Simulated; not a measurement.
# Ni2Sn2Ti2, PBE: a self-consistent calculation at fixed positions

Program: an electronic-structure code (development build), plane waves with its own PAW datasets. The cell is strained, with displaced atoms. It was generated, and needn't be a real material.

## Input

Lengths are in Å, energies in eV and positions fractional. Keys for the starting density, mixing and convergence are left out.

```yaml
crystal:
  lattice:
    - [-5.983015, 2.951791, 3.000551]
    - [2.969851, 0.033478, 2.923761]
    - [2.987461, 2.92783, 0.015869]
  atoms:
    - { symbol: Ni, position: [0.241215, 0.762602, 0.73371] }
    - { symbol: Ni, position: [0.757199, 0.300791, 0.25673] }
    - { symbol: Sn, position: [0.146983, 0.369337, 0.394889] }
    - { symbol: Sn, position: [0.594641, 0.93102, 0.822644] }
    - { symbol: Ti, position: [0.003067, 0.003851, 0.002842] }
    - { symbol: Ti, position: [0.507052, 0.540716, 0.511302] }
kpoints:
  mp_grid: { grid: [3, 5, 5], shift: [0.0, 0.0, 0.5] }
magnetization:
  spin_polarized: false
scf:
  occupations: { method: fermi_dirac }
  lower_state_search: "off"
hamiltonian:
  pseudopotentials: { kind: paw }
  xc: pbe
basis:
  ecutwfc: 420
```

## Result

- Free energy: -28725.0539 eV per cell, -4787.5090 eV per atom (its zero depends on the PAW datasets)
- Energy extrapolated to zero smearing: -28724.9886 eV per cell
- Valence electrons: 88
- k-points at the start of the run: 38
- Spin: not polarised

Electrons near each atom are the smooth valence density's integral over a sphere (radii in Å: Ni 1.38, Sn 1.40, Ti 1.40). The spheres may overlap, only waves up to 11 Å⁻¹ are summed, and the values aren't ionic charges.

| Atom | Electrons |
|---|---|
| Ni 1 | 17.96 |
| Ni 2 | 17.65 |
| Sn 3 | 12.93 |
| Sn 4 | 12.92 |
| Ti 5 | 10.89 |
| Ti 6 | 11.24 |

Long-wave Fourier components of the smooth valence density, as the integral over the cell of the density times exp(-iG·r), in electrons:

| h k l | d, Å | Re | Im |
|---|---|---|---|
| 1 0 0 | 6.880 | -1.10 | -2.67 |
| 1 -1 -1 | 3.587 | 2.51 | 0.20 |
| 0 0 1 | 3.520 | -5.43 | 3.06 |
| 0 1 0 | 3.517 | -1.13 | -0.32 |
| 2 0 0 | 3.440 | -11.9 | -18.5 |
| 0 1 1 | 3.420 | -11.4 | 19.9 |
| 1 0 -1 | 3.395 | -11.5 | 18.9 |
| 1 -1 0 | 3.368 | -15.5 | 12.3 |
| 2 -1 -1 | 2.985 | 25.4 | 4.86 |
| 1 1 0 | 2.938 | 24.1 | -5.44 |
| 1 0 1 | 2.925 | 26.1 | -2.07 |
| 2 0 -1 | 2.720 | 0.25 | -1.17 |
| 1 1 1 | 2.717 | -3.70 | 0.90 |
| 2 -1 0 | 2.695 | 6.77 | -5.12 |

This state isn't known to be the ground state. Spin polarisation was switched off, and a magnetic state may lie much lower.
